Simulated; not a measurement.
# TaGa3, PBE: a self-consistent calculation at fixed positions

Program: an electronic-structure code (development build), plane waves with its own PAW datasets. The cell is a known structure type with other elements put in, then strained and with its atoms displaced. It was generated, and needn't be a real material.

## Input

Lengths are in Å, energies in eV and positions fractional. Keys for the starting density, mixing and convergence are left out.

```yaml
crystal:
  lattice:
    - [0.032093, 3.98704, -0.066262]
    - [3.938841, 0.032093, 0.022647]
    - [1.962109, 2.07791, -4.224502]
  atoms:
    - { symbol: Ta, position: [0.005516, 0.996361, 0.99056] }
    - { symbol: Ga, position: [0.752198, 0.257523, 0.486741] }
    - { symbol: Ga, position: [0.279964, 0.75386, 0.478387] }
    - { symbol: Ga, position: [0.477899, 0.506205, 0.026133] }
kpoints:
  mp_grid: { grid: [5, 5, 4], shift: [0.0, 0.5, 0.0] }
magnetization:
  spin_polarized: false
scf:
  occupations: { method: fermi_dirac }
  lower_state_search: "off"
hamiltonian:
  pseudopotentials: { kind: paw }
  xc: pbe
basis:
  ecutwfc: 420
```

## Result

- Free energy: -21281.6758 eV per cell, -5320.4190 eV per atom (its zero depends on the PAW datasets)
- Energy extrapolated to zero smearing: -21281.6583 eV per cell
- Valence electrons: 52
- k-points at the start of the run: 51
- Spin: not polarised

Electrons near each atom are the smooth valence density's integral over a sphere (radii in Å: Ta 1.40, Ga 1.40). The spheres may overlap, only waves up to 11 Å⁻¹ are summed, and the values aren't ionic charges.

| Atom | Electrons |
|---|---|
| Ta 1 | 11.10 |
| Ga 2 | 12.13 |
| Ga 3 | 12.16 |
| Ga 4 | 12.18 |

Long-wave Fourier components of the smooth valence density, as its integral over the cell times exp(-iG·r), in electrons:

| h k l | d, Å | Re | Im |
|---|---|---|---|
| 0 0 1 | 4.201 | -1.71 | -3.50 |
| 1 0 1 | 3.647 | -0.71 | 0.45 |
| 0 1 0 | 3.582 | -2.22 | 0.61 |
| 1 0 0 | 3.555 | -3.66 | -1.45 |
| 0 1 1 | 3.550 | -1.12 | 2.69 |
| 1 1 1 | 2.825 | -2.69 | 0.21 |
| 1 -1 0 | 2.778 | -2.78 | 2.32 |
| 1 1 2 | 2.360 | 27.8 | 0.00 |
| 1 -1 1 | 2.351 | 27.9 | 0.79 |
| 1 1 0 | 2.328 | 27.5 | -1.38 |
| 1 0 2 | 2.328 | -3.72 | 1.76 |
| 0 1 -1 | 2.295 | -3.53 | -1.06 |
| 1 -1 -1 | 2.285 | 26.4 | -0.58 |
| 0 1 2 | 2.270 | -3.89 | 3.16 |

This state isn't known to be the ground state.
